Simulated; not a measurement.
# Rh4Ho2, PBE: a self-consistent calculation at fixed positions

Program: an electronic-structure code (development build), plane waves with its own PAW datasets. The cell is a known structure type with other elements put in, at an estimated volume. It was generated, and needn't be a real material.

## Input

Lengths are in Å, energies in eV and positions fractional. Keys for the starting density, mixing and convergence are left out.

```yaml
crystal:
  lattice:
    - [0.0, 3.674349, 3.674349]
    - [3.674349, 0.0, 3.674349]
    - [3.674349, 3.674349, 0.0]
  atoms:
    - { symbol: Rh, position: [0.625, 0.625, 0.625] }
    - { symbol: Rh, position: [0.125, 0.625, 0.625] }
    - { symbol: Rh, position: [0.625, 0.625, 0.125] }
    - { symbol: Rh, position: [0.625, 0.125, 0.625] }
    - { symbol: Ho, position: [0.0, 0.0, 0.0] }
    - { symbol: Ho, position: [0.25, 0.25, 0.25] }
kpoints:
  mp_grid: { grid: [4, 4, 4], shift: [0.0, 0.0, 0.0] }
magnetization:
  spin_polarized: false
scf:
  occupations: { method: fermi_dirac }
  lower_state_search: "off"
hamiltonian:
  pseudopotentials: { kind: paw }
  xc: pbe
basis:
  ecutwfc: 420
```

## Result

- Free energy: -48248.9137 eV per cell, -8041.4856 eV per atom (its zero depends on the PAW datasets)
- Energy extrapolated to zero smearing: -48248.2191 eV per cell
- Valence electrons: 110
- k-points at the start of the run: 8
- Spin: not polarised

Electrons near each atom are the smooth valence density's integral over a sphere (radii in Å: Rh 1.40, Ho 1.40). The spheres may overlap, only waves up to 11 Å⁻¹ are summed, and the values aren't ionic charges.

| Atom | Electrons |
|---|---|
| Rh 1 | 16.53 |
| Rh 2 | 16.53 |
| Rh 3 | 16.53 |
| Rh 4 | 16.53 |
| Ho 5 | 19.12 |
| Ho 6 | 19.12 |

Long-wave Fourier components of the smooth valence density, as its integral over the cell times exp(-iG·r), in electrons:

| h k l | d, Å | Re | Im |
|---|---|---|---|
| 0 0 1 | 4.243 | -2.44 | 2.44 |
| 0 1 0 | 4.243 | -2.44 | 2.44 |
| 1 0 0 | 4.243 | -2.44 | 2.44 |
| 1 1 1 | 4.243 | -2.44 | -2.44 |
| 0 1 -1 | 2.598 | 24.2 | 0.00 |
| 1 0 -1 | 2.598 | 24.2 | 0.00 |
| 1 1 2 | 2.598 | 24.2 | 0.00 |
| 1 2 1 | 2.598 | 24.2 | 0.00 |
| 1 -1 0 | 2.598 | 24.2 | 0.00 |
| 2 1 1 | 2.598 | 24.2 | 0.00 |
| 2 2 1 | 2.216 | 21.5 | -21.5 |
| 0 1 2 | 2.216 | 21.5 | 21.5 |
| 0 2 1 | 2.216 | 21.5 | 21.5 |
| 1 0 2 | 2.216 | 21.5 | 21.5 |

This state isn't known to be the ground state.
